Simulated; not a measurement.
# TlCl, a composed functional: a self-consistent calculation at fixed positions

Program: an electronic-structure code (development build), plane waves with its own PAW datasets. The cell is a known structure type with other elements put in, at an estimated volume. It was generated, and needn't be a real material.

## Input

Lengths are in Å, energies in eV and positions fractional. Keys for the starting density, mixing and convergence are left out.

```yaml
crystal:
  lattice:
    - [3.846386, 0.0, 0.0]
    - [0.0, 3.846386, 0.0]
    - [0.0, 0.0, 3.846386]
  atoms:
    - { symbol: Tl, position: [0.0, 0.0, 0.0] }
    - { symbol: Cl, position: [0.5, 0.5, 0.5] }
kpoints:
  mp_grid: { grid: [3, 3, 3], shift: [0, 0, 0] }
magnetization:
  spin_polarized: false
scf:
  occupations: { method: methfessel_paxton, width: 0.1513 }
hamiltonian:
  pseudopotentials: { kind: paw }
  xc:
    exchange: pbe
    correlation: pbe
    exx: { coeff: 0.206, omega: 0.128 }
basis:
  ecutwfc: 420
```

## Result

The hybrid ran on the mesh above. Its free energy and density were then corrected to a 5×5×5 mesh, by adding the change that a PBE run showed between the two meshes.

- Free energy: -12529.0434 eV per cell, -6264.5217 eV per atom (its zero depends on the PAW datasets)
- Valence electrons: 20
- k-points at the start of the run: 4
- Spin: not polarised

Electrons near each atom are the smooth valence density's integral over a sphere (radii in Å: Tl 1.40, Cl 1.28). The spheres may overlap, only waves up to 11 Å⁻¹ are summed, and the values aren't ionic charges.

| Atom | Electrons |
|---|---|
| Tl 1 | 11.12 |
| Cl 2 | 6.19 |

Long-wave Fourier components of the smooth valence density, as its integral over the cell times exp(-iG·r), in electrons:

| h k l | d, Å | Re | Im |
|---|---|---|---|
| 0 0 1 | 3.846 | 3.86 | 0.00 |
| 0 1 0 | 3.846 | 3.86 | 0.00 |
| 1 0 0 | 3.846 | 3.86 | 0.00 |
| 0 1 1 | 2.720 | 9.24 | 0.00 |
| 0 1 -1 | 2.720 | 9.24 | 0.00 |
| 1 0 1 | 2.720 | 9.24 | 0.00 |
| 1 0 -1 | 2.720 | 9.24 | 0.00 |
| 1 1 0 | 2.720 | 9.24 | 0.00 |
| 1 -1 0 | 2.720 | 9.24 | 0.00 |
| 1 1 1 | 2.221 | 2.82 | 0.00 |
| 1 1 -1 | 2.221 | 2.82 | 0.00 |
| 1 -1 1 | 2.221 | 2.82 | 0.00 |
| 1 -1 -1 | 2.221 | 2.82 | 0.00 |
| 0 0 2 | 1.923 | 4.73 | 0.00 |

This state isn't known to be the ground state.
